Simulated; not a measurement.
# Ta2O5, PBE: a self-consistent calculation at fixed positions

Program: an electronic-structure code (development build), plane waves with its own PAW datasets. The cell is strained, with displaced atoms. It was generated, and needn't be a real material.

## Input

Lengths are in Å, energies in eV and positions fractional. Keys for the starting density, mixing and convergence are left out.

```yaml
crystal:
  lattice:
    - [2.65863904, 2.3975216, 0.01146253]
    - [2.65827922, -2.3971215, 0.00337094]
    - [1.84452533, -0.009435, -5.59784066]
  atoms:
    - { symbol: Ta, position: [0.2145131, 0.22416003, 0.72816803] }
    - { symbol: Ta, position: [0.84035481, 0.74954322, 0.28199615] }
    - { symbol: O, position: [0.37516909, 0.04216169, 0.05690732] }
    - { symbol: O, position: [0.96356245, 0.68194832, 0.9300464] }
    - { symbol: O, position: [0.77499071, 0.38281726, 0.71361574] }
    - { symbol: O, position: [0.60776435, 0.2267594, 0.30866111] }
    - { symbol: O, position: [0.19966972, 0.77220327, 0.50093563] }
kpoints:
  mp_grid: { grid: [5, 5, 3], shift: [0.5, 0.5, 0.0] }
magnetization:
  spin_polarized: false
scf:
  occupations: { method: fermi_dirac, width: 0.0269 }
  lower_state_search: "off"
hamiltonian:
  pseudopotentials: { kind: paw }
  xc: pbe
basis:
  ecutwfc: 420
```

## Result

- Free energy: -22701.7960 eV per cell, -3243.1137 eV per atom (its zero depends on the PAW datasets)
- Energy extrapolated to zero smearing: -22701.7958 eV per cell
- Valence electrons: 56
- k-points at the start of the run: 38
- Spin: not polarised

Electrons near each atom are the smooth valence density's integral over a sphere (radii in Å: Ta 1.40, O 0.95). The spheres may overlap, only waves up to 11 Å⁻¹ are summed, and the values aren't ionic charges.

| Atom | Electrons |
|---|---|
| Ta 1 | 12.25 |
| Ta 2 | 11.52 |
| O 3 | 5.67 |
| O 4 | 5.71 |
| O 5 | 6.07 |
| O 6 | 5.82 |
| O 7 | 5.81 |

Long-wave Fourier components of the smooth valence density, as its integral over the cell times exp(-iG·r), in electrons:

| h k l | d, Å | Re | Im |
|---|---|---|---|
| 0 0 1 | 5.603 | -1.83 | 0.80 |
| 1 0 0 | 3.481 | 5.46 | -0.14 |
| 0 1 0 | 3.477 | 1.67 | -0.02 |
| 0 1 1 | 3.289 | 12.5 | -5.31 |
| 1 0 1 | 3.284 | 8.94 | 5.09 |
| 0 0 2 | 2.801 | -7.84 | 2.16 |
| 1 0 -1 | 2.711 | -7.42 | -4.85 |
| 0 1 -1 | 2.704 | -6.04 | 4.95 |
| 1 1 1 | 2.630 | 0.11 | -0.61 |
| 1 1 0 | 2.527 | -6.83 | 2.76 |
| 0 1 2 | 2.456 | -1.65 | 8.61 |
| 1 0 2 | 2.450 | -5.81 | -6.62 |
| 1 -1 0 | 2.397 | -2.85 | -15.9 |
| 1 1 2 | 2.257 | -4.03 | 1.30 |

This state isn't known to be the ground state.
